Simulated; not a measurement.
# Pd4Pr4, PBE: a self-consistent calculation at fixed positions

Program: an electronic-structure code (development build), plane waves with its own PAW datasets. The cell is a known structure type with other elements put in, at an estimated volume. It was generated, and needn't be a real material.

## Input

Lengths are in Å, energies in eV and positions fractional. Keys for the starting density, mixing and convergence are left out.

```yaml
crystal:
  lattice:
    - [7.24977223, 0.0, 0.0]
    - [0.0, 4.57148654, 0.0]
    - [0.0, 0.0, 5.8566236]
  atoms:
    - { symbol: Pd, position: [0.03, 0.25, 0.63], spin: 1.0 }
    - { symbol: Pd, position: [0.47, 0.75, 0.13], spin: 1.0 }
    - { symbol: Pd, position: [0.53, 0.25, 0.87], spin: 1.0 }
    - { symbol: Pd, position: [0.97, 0.75, 0.37], spin: 1.0 }
    - { symbol: Pr, position: [0.18, 0.25, 0.124], spin: 2.0 }
    - { symbol: Pr, position: [0.32, 0.75, 0.624], spin: 2.0 }
    - { symbol: Pr, position: [0.68, 0.25, 0.376], spin: 2.0 }
    - { symbol: Pr, position: [0.82, 0.75, 0.876], spin: 2.0 }
kpoints:
  mp_grid: { grid: [3, 4, 3], shift: [0.0, 0.5, 0.0] }
magnetization:
  spin_polarized: true
scf:
  occupations: { method: fermi_dirac }
hamiltonian:
  pseudopotentials: { kind: paw }
  xc: pbe
basis:
  ecutwfc: 420
```

## Result

- Free energy: -55635.5447 eV per cell, -6954.4431 eV per atom (its zero depends on the PAW datasets)
- Energy extrapolated to zero smearing: -55635.1470 eV per cell
- Valence electrons: 124
- k-points at the start of the run: 18 (the crystal's symmetry wasn't imposed)
- Spin: collinear
- Total spin moment of the cell: about 9.8 μB

Electrons near each atom are the smooth valence density's integral over a sphere (radii in Å: Pd 1.40, Pr 1.40). The spheres may overlap, only waves up to 11 Å⁻¹ are summed, and the values aren't ionic charges. The spin moments are the program's own, from other spheres that don't overlap.

| Atom | Electrons | Spin moment, μB |
|---|---|---|
| Pd 1 | 17.35 | -0.03 |
| Pd 2 | 17.35 | -0.03 |
| Pd 3 | 17.35 | -0.03 |
| Pd 4 | 17.35 | -0.03 |
| Pr 5 | 10.46 | 2.18 |
| Pr 6 | 10.46 | 2.18 |
| Pr 7 | 10.46 | 2.18 |
| Pr 8 | 10.46 | 2.18 |

Long-wave Fourier components of the smooth valence density, as the integral over the cell of the density times exp(-iG·r), in electrons:

| h k l | d, Å | Re | Im |
|---|---|---|---|
| 1 0 1 | 4.556 | -29.3 | 0.00 |
| 1 0 -1 | 4.556 | -29.3 | 0.00 |
| 2 0 0 | 3.625 | 31.4 | 0.00 |
| 0 1 1 | 3.604 | 18.9 | 0.00 |
| 0 1 -1 | 3.604 | -18.9 | 0.00 |
| 1 1 1 | 3.227 | -9.67 | 0.00 |
| 1 1 -1 | 3.227 | -9.66 | 0.00 |
| 1 -1 1 | 3.227 | 9.66 | 0.00 |
| 1 -1 -1 | 3.227 | 9.67 | 0.00 |
| 2 0 1 | 3.082 | 0.15 | 0.00 |
| 2 0 -1 | 3.082 | -0.15 | 0.00 |
| 0 0 2 | 2.928 | -2.83 | 0.00 |
| 2 1 0 | 2.840 | -32.4 | 0.00 |
| 2 -1 0 | 2.840 | 32.4 | 0.00 |

This state isn't known to be the ground state. An open f shell has many self-consistent states, and a run often ends in a higher one.
